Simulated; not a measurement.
# K2OsCl6, PBE: a self-consistent calculation at fixed positions

Program: an electronic-structure code (development build), plane waves with its own PAW datasets. The cell is strained, with displaced atoms. It was generated, and needn't be a real material.

## Input

Lengths are in Å, energies in eV and positions fractional. Keys for the starting density, mixing and convergence are left out.

```yaml
crystal:
  lattice:
    - [-0.027034, 4.877676, 4.842212]
    - [4.716421, 0.01921, 4.795968]
    - [4.756884, 4.871895, -0.021253]
  atoms:
    - { symbol: K, position: [0.241795, 0.232745, 0.260318] }
    - { symbol: K, position: [0.752158, 0.757653, 0.727142] }
    - { symbol: Os, position: [0.992926, 0.004185, 0.00294] }
    - { symbol: Cl, position: [0.749844, 0.236474, 0.255942] }
    - { symbol: Cl, position: [0.241354, 0.746632, 0.234693] }
    - { symbol: Cl, position: [0.234268, 0.735592, 0.76595] }
    - { symbol: Cl, position: [0.748427, 0.241248, 0.740926] }
    - { symbol: Cl, position: [0.246789, 0.252314, 0.738786] }
    - { symbol: Cl, position: [0.736186, 0.777105, 0.233317] }
kpoints:
  mp_grid: { grid: [3, 3, 3], shift: [0.0, 0.5, 0.0] }
magnetization:
  spin_polarized: false
scf:
  occupations: { method: fermi_dirac }
  lower_state_search: "off"
hamiltonian:
  pseudopotentials: { kind: paw }
  xc: pbe
basis:
  ecutwfc: 420
```

## Result

- Free energy: -20947.1262 eV per cell, -2327.4585 eV per atom (its zero depends on the PAW datasets)
- Energy extrapolated to zero smearing: -20946.9884 eV per cell
- Valence electrons: 76
- k-points at the start of the run: 14
- Spin: not polarised

Electrons near each atom are the smooth valence density's integral over a sphere (radii in Å: K 1.40, Os 1.40, Cl 1.28). The spheres may overlap, only waves up to 11 Å⁻¹ are summed, and the values aren't ionic charges.

| Atom | Electrons |
|---|---|
| K 1 | 7.81 |
| K 2 | 7.81 |
| Os 3 | 14.76 |
| Cl 4 | 6.26 |
| Cl 5 | 6.25 |
| Cl 6 | 6.22 |
| Cl 7 | 6.20 |
| Cl 8 | 6.21 |
| Cl 9 | 6.25 |

Long-wave Fourier components of the smooth valence density, as the integral over the cell of the density times exp(-iG·r), in electrons:

| h k l | d, Å | Re | Im |
|---|---|---|---|
| 1 0 0 | 5.590 | 14.1 | 0.60 |
| 0 0 1 | 5.581 | 12.5 | -0.23 |
| 1 1 1 | 5.547 | 13.5 | 0.09 |
| 0 1 0 | 5.518 | 15.4 | -0.39 |
| 1 0 1 | 4.865 | 9.56 | -0.34 |
| 1 1 0 | 4.829 | 9.50 | 2.21 |
| 0 1 1 | 4.750 | 9.38 | -0.54 |
| 2 1 1 | 3.436 | 13.0 | 0.28 |
| 0 1 -1 | 3.419 | 12.8 | 2.89 |
| 1 0 -1 | 3.410 | 12.9 | -0.64 |
| 1 1 2 | 3.404 | 12.9 | 0.49 |
| 1 -1 0 | 3.394 | 12.7 | 2.12 |
| 1 2 1 | 3.363 | 12.7 | 1.58 |
| 2 0 1 | 2.931 | 8.61 | 0.49 |

This state isn't known to be the ground state.
